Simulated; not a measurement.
# Pd5I2Al, r2SCAN +U with spin-orbit coupling: a self-consistent calculation at fixed positions

Program: an electronic-structure code (development build), plane waves with its own PAW datasets. The cell is strained, with displaced atoms. It was generated, and needn't be a real material.

## Input

Lengths are in Å, energies in eV and positions fractional. Keys for the starting density, mixing and convergence are left out.

```yaml
crystal:
  lattice:
    - [5.0e-05, 4.173985, -0.003475]
    - [4.177986, 5.0e-05, -0.004759]
    - [2.100504, 2.095404, -10.072602]
  atoms:
    - { symbol: Pd, position: [0.958494, 0.948678, 0.991239], spin: 1, spin_axis: [0.20004, 0.19955, -0.95925] }
    - { symbol: I, position: [0.174284, 0.233694, 0.649758] }
    - { symbol: I, position: [0.834707, 0.879698, 0.36165] }
    - { symbol: Pd, position: [0.60249, 0.100674, 0.809842], spin: -1, spin_axis: [0.20004, 0.19955, -0.95925] }
    - { symbol: Pd, position: [0.935601, 0.637662, 0.794852], spin: 1, spin_axis: [0.20004, 0.19955, -0.95925] }
    - { symbol: Pd, position: [0.372097, 0.924766, 0.173801], spin: -1, spin_axis: [0.20004, 0.19955, -0.95925] }
    - { symbol: Pd, position: [0.994682, 0.4783, 0.195125], spin: 1, spin_axis: [0.20004, 0.19955, -0.95925] }
    - { symbol: Al, position: [0.511576, 0.583591, 0.997211] }
kpoints:
  mp_grid: { grid: [5, 5, 2], shift: [0.5, 0.5, 0.0] }
magnetization:
  noncollinear: true
  spin_orbit: true
scf:
  occupations: { method: cold, width: 0.0538 }
hamiltonian:
  pseudopotentials: { kind: paw_fr }
  xc: r2scan
  hubbard:
    projectors: all-electron-ortho-atomic
    sites: [{ species: Pd, l: d, u_eff: 2.37 }]
basis:
  ecutwfc: 500
```

## Result

- Free energy: -50462.2837 eV per cell, -6307.7855 eV per atom (its zero depends on the PAW datasets)
- Energy extrapolated to zero smearing: -50462.2842 eV per cell
- Valence electrons: 127
- k-points at the start of the run: 50
- Spin: spinor wavefunctions
- Total spin moment of the cell: about (0.0, 0.0, 0.2) μB

Electrons near each atom are the smooth valence density's integral over a sphere (radii in Å: Pd 1.40, I 1.40, Al 1.40). The spheres may overlap, only waves up to 11 Å⁻¹ are summed, and the values aren't ionic charges. The spin moments are the program's own, under a smooth weight round each atom that overlaps its neighbours', so an atom can show some of a neighbour's spin and they needn't add up to the total.

| Atom | Electrons | Spin moment (x, y, z), μB |
|---|---|---|
| Pd 1 | 17.43 | -0.01, -0.01, 0.03 |
| I 2 | 15.17 | -0.02, -0.01, 0.07 |
| I 3 | 15.11 | 0.01, 0.01, -0.04 |
| Pd 4 | 17.59 | -0.02, -0.02, 0.10 |
| Pd 5 | 17.61 | -0.02, -0.02, 0.09 |
| Pd 6 | 17.46 | 0.00, 0.00, 0.01 |
| Pd 7 | 17.48 | 0.02, 0.03, -0.11 |
| Al 8 | 2.19 | 0.00, 0.00, 0.00 |

Eigenvalues of the Hubbard occupation matrices (spin and orbital together):

- Pd 1 4d: 0.90 0.93 0.94 0.94 0.96 0.96 0.97 0.97 0.98 0.98
- Pd 4 4d: 0.85 0.92 0.94 0.95 0.95 0.97 0.97 0.98 0.98 0.98
- Pd 5 4d: 0.84 0.92 0.96 0.96 0.97 0.97 0.97 0.98 0.98 0.98
- Pd 6 4d: 0.88 0.91 0.95 0.95 0.96 0.97 0.97 0.97 0.98 0.98
- Pd 7 4d: 0.83 0.92 0.95 0.96 0.97 0.97 0.97 0.97 0.98 0.98

Long-wave Fourier components of the smooth valence density, as its integral over the cell times exp(-iG·r), in electrons:

| h k l | d, Å | Re | Im |
|---|---|---|---|
| 0 0 1 | 10.069 | 24.9 | 2.75 |
| 0 0 2 | 5.034 | -34.3 | -1.38 |
| 0 1 1 | 4.093 | 26.1 | 7.78 |
| 0 1 0 | 4.089 | 23.5 | 8.26 |
| 1 0 1 | 4.088 | -0.18 | 1.38 |
| 1 0 0 | 4.086 | 30.5 | 7.77 |
| 0 1 2 | 3.551 | -2.56 | 11.8 |
| 1 0 2 | 3.547 | -33.5 | 0.38 |
| 0 1 -1 | 3.543 | -7.98 | 9.57 |
| 1 0 -1 | 3.542 | 9.54 | 5.19 |
| 0 0 3 | 3.356 | -11.3 | -5.75 |
| 1 1 1 | 2.953 | -8.72 | -1.12 |
| 1 -1 0 | 2.953 | -6.72 | -7.58 |
| 0 1 3 | 2.903 | 23.2 | -8.90 |

This state isn't known to be the ground state.
